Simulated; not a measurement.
# O3H2, PBE: a self-consistent calculation at fixed positions

Program: an electronic-structure code (development build), plane waves with its own PAW datasets. The system is an isolated atom, molecule or cluster in a periodic box.

## Input

Lengths are in Å, energies in eV and positions fractional. Keys for the starting density, mixing and convergence are left out.

```yaml
crystal:
  lattice:
    - [14.38326, 0.0, 0.0]
    - [0.0, 14.38326, 0.0]
    - [0.0, 0.0, 14.38326]
  atoms:
    - { symbol: O, position: [0.5, 0.5, 0.5] }
    - { symbol: O, position: [0.5, 0.5, 0.595230776] }
    - { symbol: H, position: [0.5, 0.561182236, 0.623736136] }
    - { symbol: O, position: [0.5, 0.5, 0.404769224] }
    - { symbol: H, position: [0.5, 0.561182236, 0.376263864] }
kpoints:
  mp_grid: { grid: [1, 1, 1], shift: [0.0, 0.0, 0.0] }
magnetization:
  spin_polarized: false
scf:
  occupations: { method: fermi_dirac }
  lower_state_search: "off"
hamiltonian:
  pseudopotentials: { kind: paw }
  xc: pbe
basis:
  ecutwfc: 420
```

## Result

- Free energy: -1723.2092 eV per cell, -344.6418 eV per atom (its zero depends on the PAW datasets)
- Energy extrapolated to zero smearing: -1723.0724 eV per cell
- Valence electrons: 20
- k-points at the start of the run: 1
- Spin: not polarised

Electrons near each atom are the smooth valence density's integral over a sphere (radii in Å: O 0.95, H 0.66). The spheres may overlap, only waves up to 11 Å⁻¹ are summed, and the values aren't ionic charges.

| Atom | Electrons |
|---|---|
| O 1 | 5.97 |
| O 2 | 5.88 |
| H 3 | 1.05 |
| O 4 | 5.88 |
| H 5 | 1.05 |

Long-wave Fourier components of the smooth valence density, as its integral over the cell times exp(-iG·r), in electrons:

| h k l | d, Å | Re | Im |
|---|---|---|---|
| 0 0 1 | 14.383 | -17.1 | 0.00 |
| 0 1 0 | 14.383 | -19.6 | 0.49 |
| 1 0 0 | 14.383 | -19.7 | 0.00 |
| 0 1 1 | 10.171 | 16.8 | -0.34 |
| 0 1 -1 | 10.171 | 16.8 | -0.34 |
| 1 0 1 | 10.171 | 16.8 | 0.00 |
| 1 0 -1 | 10.171 | 16.8 | 0.00 |
| 1 1 0 | 10.171 | 19.2 | -0.48 |
| 1 -1 0 | 10.171 | 19.2 | 0.48 |
| 1 1 1 | 8.304 | -16.5 | 0.34 |
| 1 1 -1 | 8.304 | -16.5 | 0.34 |
| 1 -1 1 | 8.304 | -16.5 | -0.34 |
| 1 -1 -1 | 8.304 | -16.5 | -0.34 |
| 0 0 2 | 7.192 | 9.90 | 0.00 |

This state isn't known to be the ground state.
